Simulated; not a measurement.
# K2Sb2F6, PBE0: a self-consistent calculation at fixed positions

Program: an electronic-structure code (development build), plane waves with its own PAW datasets. The cell is a known structure type with other elements put in, at an estimated volume. It was generated, and needn't be a real material.

## Input

Lengths are in Å, energies in eV and positions fractional. Keys for the starting density, mixing and convergence are left out.

```yaml
crystal:
  lattice:
    - [2.182958, -5.101818, 0.0]
    - [2.182958, -2.083887, -4.656824]
    - [4.870295, 5.101818, 0.0]
  atoms:
    - { symbol: K, position: [0.712, 0.644, 0.068] }
    - { symbol: K, position: [0.288, 0.356, 0.932] }
    - { symbol: Sb, position: [0.322, 0.839, 0.483] }
    - { symbol: Sb, position: [0.678, 0.161, 0.517] }
    - { symbol: F, position: [0.75, 0.77, 0.66] }
    - { symbol: F, position: [0.14, 0.09, 0.66] }
    - { symbol: F, position: [0.43, 0.48, 0.66] }
    - { symbol: F, position: [0.25, 0.23, 0.34] }
    - { symbol: F, position: [0.86, 0.91, 0.34] }
    - { symbol: F, position: [0.57, 0.52, 0.34] }
kpoints:
  mp_grid: { grid: [3, 2, 2], shift: [0, 0, 0] }
magnetization:
  spin_polarized: false
scf:
  occupations: { method: fermi_dirac }
hamiltonian:
  pseudopotentials: { kind: paw }
  xc: pbe0
basis:
  ecutwfc: 420
```

## Result

The hybrid ran on the mesh above. Its free energy and density were then corrected to a 4×4×3 mesh, by adding the change that a PBE run showed between the two meshes.

- Free energy: -20899.9191 eV per cell, -2089.9919 eV per atom (its zero depends on the PAW datasets)
- Valence electrons: 90
- k-points at the start of the run: 8
- Spin: not polarised

Electrons near each atom are the smooth valence density's integral over a sphere (radii in Å: K 1.40, Sb 1.40, F 0.96). The spheres may overlap, only waves up to 11 Å⁻¹ are summed, and the values aren't ionic charges.

| Atom | Electrons |
|---|---|
| K 1 | 7.87 |
| K 2 | 7.87 |
| Sb 3 | 13.44 |
| Sb 4 | 13.44 |
| F 5 | 6.82 |
| F 6 | 6.82 |
| F 7 | 6.83 |
| F 8 | 6.82 |
| F 9 | 6.82 |
| F 10 | 6.83 |

Long-wave Fourier components of the smooth valence density, as its integral over the cell times exp(-iG·r), in electrons:

| h k l | d, Å | Re | Im |
|---|---|---|---|
| 0 0 1 | 6.284 | -33.0 | 0.00 |
| 0 1 0 | 4.657 | 3.78 | 0.00 |
| 1 0 -1 | 4.657 | 3.78 | 0.00 |
| 1 1 0 | 4.657 | 3.79 | 0.00 |
| 0 1 1 | 4.281 | -15.8 | 0.00 |
| 1 0 0 | 4.281 | -15.8 | 0.00 |
| 1 1 -1 | 4.281 | -15.8 | 0.00 |
| 0 1 -1 | 3.365 | -18.2 | 0.00 |
| 1 0 -2 | 3.365 | -18.2 | 0.00 |
| 1 1 1 | 3.365 | -18.2 | 0.00 |
| 0 0 2 | 3.142 | 9.98 | 0.00 |
| 1 0 1 | 2.966 | 11.1 | 0.00 |
| 1 1 -2 | 2.966 | 11.0 | 0.00 |
| 0 1 2 | 2.966 | 11.0 | 0.00 |

This state isn't known to be the ground state.
